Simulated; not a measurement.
# SiMn3, LDA +U: a self-consistent calculation at fixed positions

Program: an electronic-structure code (development build), plane waves with its own PAW datasets. The cell is a crystal's, with a point defect. It was generated, and needn't be a real material.

## Input

Lengths are in Å, energies in eV and positions fractional. Keys for the starting density, mixing and convergence are left out.

```yaml
crystal:
  lattice:
    - [3.758742, -0.009195, -0.002389]
    - [-0.009195, 3.650397, -0.004722]
    - [-0.002389, -0.004722, 3.780211]
  atoms:
    - { symbol: Si, position: [0.021994, 0.022667, 0.011842] }
    - { symbol: Mn, position: [0.990307, 0.49578, 0.5018], spin: 4.5, spin_axis: [-0.00063, -0.00125, 1.0] }
    - { symbol: Mn, position: [0.49201, 0.003372, 0.491988], spin: -4.5, spin_axis: [-0.00063, -0.00125, 1.0] }
    - { symbol: Mn, position: [0.527111, 0.499453, 0.006483], spin: 4.5, spin_axis: [-0.00063, -0.00125, 1.0] }
kpoints:
  mp_grid: { grid: [5, 5, 5], shift: [0.0, 0.5, 0.0] }
magnetization:
  noncollinear: true
  spin_orbit: false
scf:
  occupations: { method: fermi_dirac, width: 0.1083 }
hamiltonian:
  pseudopotentials: { kind: paw }
  xc: lda
  hubbard:
    projectors: all-electron-ortho-atomic
    sites: [{ species: Mn, l: d, u: 4.79, j: 0.64 }]
basis:
  ecutwfc: 420
```

## Result

- Free energy: -12124.6773 eV per cell, -3031.1693 eV per atom (its zero depends on the PAW datasets)
- Energy extrapolated to zero smearing: -12124.6305 eV per cell
- Valence electrons: 49
- k-points at the start of the run: 125
- Spin: spinor wavefunctions
- Total spin moment of the cell: about (0.1, 0.0, -0.2) μB

Electrons near each atom are the smooth valence density's integral over a sphere (radii in Å: Si 1.40, Mn 1.40). The spheres may overlap, only waves up to 11 Å⁻¹ are summed, and the values aren't ionic charges. The spin moments are the program's own, under a smooth weight round each atom that overlaps its neighbours', so an atom can show some of a neighbour's spin and they needn't add up to the total.

| Atom | Electrons | Spin moment (x, y, z), μB |
|---|---|---|
| Si 1 | 3.72 | 0.00, 0.00, 0.00 |
| Mn 2 | 14.66 | -3.06, 0.00, 1.65 |
| Mn 3 | 14.65 | 0.04, 0.00, -3.45 |
| Mn 4 | 14.67 | 3.07, 0.00, 1.61 |

Eigenvalues of the Hubbard occupation matrices (spin and orbital together):

- Mn 2 3d: 0.13 0.14 0.17 0.20 0.21 0.95 0.95 0.95 0.96 0.97
- Mn 3 3d: 0.13 0.14 0.17 0.21 0.21 0.95 0.95 0.95 0.97 0.97
- Mn 4 3d: 0.13 0.15 0.17 0.20 0.21 0.95 0.95 0.95 0.96 0.97

Long-wave Fourier components of the smooth valence density, as its integral over the cell times exp(-iG·r), in electrons:

| h k l | d, Å | Re | Im |
|---|---|---|---|
| 0 0 1 | 3.780 | -9.89 | -1.08 |
| 1 0 0 | 3.759 | -9.73 | 1.86 |
| 0 1 0 | 3.650 | -9.84 | -0.85 |
| 1 0 -1 | 2.667 | -8.71 | 0.50 |
| 1 0 1 | 2.664 | -8.66 | 2.35 |
| 0 1 -1 | 2.629 | -8.74 | 0.57 |
| 1 -1 0 | 2.625 | -8.87 | -2.65 |
| 0 1 1 | 2.623 | -8.77 | 0.06 |
| 1 1 0 | 2.612 | -8.87 | -2.89 |
| 1 -1 1 | 2.157 | 24.1 | -0.56 |
| 1 -1 -1 | 2.155 | 24.2 | -0.52 |
| 1 1 -1 | 2.152 | 24.1 | -0.42 |
| 1 1 1 | 2.146 | 23.9 | -0.46 |
| 0 0 2 | 1.890 | 21.0 | -0.02 |

A later search on this cell and these settings reached a lower state, so the state above isn't the ground state.
